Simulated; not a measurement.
# FeC3H9, r2SCAN: a self-consistent calculation at fixed positions

Program: an electronic-structure code (development build), plane waves with its own PAW datasets. The system is an isolated atom, molecule or cluster in a periodic box.

## Input

Lengths are in Å, energies in eV and positions fractional. Keys for the starting density, mixing and convergence are left out.

```yaml
crystal:
  lattice:
    - [16.556668, 0.0, 0.0]
    - [0.0, 16.556668, 0.0]
    - [0.0, 0.0, 16.556668]
  atoms:
    - { symbol: Fe, position: [0.5, 0.5, 0.5], spin: 4 }
    - { symbol: C, position: [0.629021328, 0.5, 0.5] }
    - { symbol: H, position: [0.650746713, 0.5, 0.562146514] }
    - { symbol: H, position: [0.650746713, 0.44617954, 0.468926743] }
    - { symbol: H, position: [0.650746713, 0.55382046, 0.468926743] }
    - { symbol: C, position: [0.435489336, 0.611735747, 0.5] }
    - { symbol: H, position: [0.424626643, 0.630550483, 0.562146514] }
    - { symbol: H, position: [0.471236529, 0.657460713, 0.468926743] }
    - { symbol: H, position: [0.378016758, 0.603640253, 0.468926743] }
    - { symbol: C, position: [0.435489336, 0.388264253, 0.5] }
    - { symbol: H, position: [0.424626643, 0.369449517, 0.562146514] }
    - { symbol: H, position: [0.378016758, 0.396359747, 0.468926743] }
    - { symbol: H, position: [0.471236529, 0.342539287, 0.468926743] }
kpoints:
  mp_grid: { grid: [1, 1, 1], shift: [0.0, 0.0, 0.0] }
magnetization:
  spin_polarized: true
scf:
  occupations: { method: fermi_dirac }
hamiltonian:
  pseudopotentials: { kind: paw }
  xc: r2scan
total_charge: -1
basis:
  ecutwfc: 500
```

## Result

- Free energy: -5385.1793 eV per cell, -414.2446 eV per atom (its zero depends on the PAW datasets)
- Energy extrapolated to zero smearing: -5385.1657 eV per cell
- Valence electrons: 38
- k-points at the start of the run: 1
- Spin: collinear
- Total spin moment of the cell: about 4.0 μB

Electrons near each atom are the smooth valence density's integral over a sphere (radii in Å: Fe 1.40, C 1.06, H 0.66). The spheres may overlap, only waves up to 11 Å⁻¹ are summed, and the values aren't ionic charges. The spin moments are the program's own, from other spheres that don't overlap.

| Atom | Electrons | Spin moment, μB |
|---|---|---|
| Fe 1 | 15.27 | 3.33 |
| C 2 | 4.40 | 0.01 |
| H 3 | 0.87 | 0.00 |
| H 4 | 0.88 | 0.00 |
| H 5 | 0.88 | 0.00 |
| C 6 | 4.40 | 0.01 |
| H 7 | 0.87 | 0.00 |
| H 8 | 0.88 | 0.00 |
| H 9 | 0.88 | 0.00 |
| C 10 | 4.40 | 0.01 |
| H 11 | 0.87 | 0.00 |
| H 12 | 0.88 | 0.00 |
| H 13 | 0.88 | 0.00 |

Long-wave Fourier components of the smooth valence density, as its integral over the cell times exp(-iG·r), in electrons:

| h k l | d, Å | Re | Im |
|---|---|---|---|
| 0 0 1 | 16.557 | -37.0 | -0.02 |
| 0 1 0 | 16.557 | -33.3 | 0.00 |
| 1 0 0 | 16.557 | -33.3 | -0.51 |
| 0 1 1 | 11.707 | 32.5 | -0.01 |
| 0 1 -1 | 11.707 | 32.5 | 0.01 |
| 1 0 1 | 11.707 | 32.5 | 0.48 |
| 1 0 -1 | 11.707 | 32.5 | 0.50 |
| 1 1 0 | 11.707 | 29.1 | -0.95 |
| 1 -1 0 | 11.707 | 29.1 | -0.95 |
| 1 1 1 | 9.559 | -28.5 | 0.94 |
| 1 1 -1 | 9.559 | -28.5 | 0.88 |
| 1 -1 1 | 9.559 | -28.5 | 0.94 |
| 1 -1 -1 | 9.559 | -28.5 | 0.88 |
| 0 0 2 | 8.278 | 34.3 | 0.16 |

This state isn't known to be the ground state.
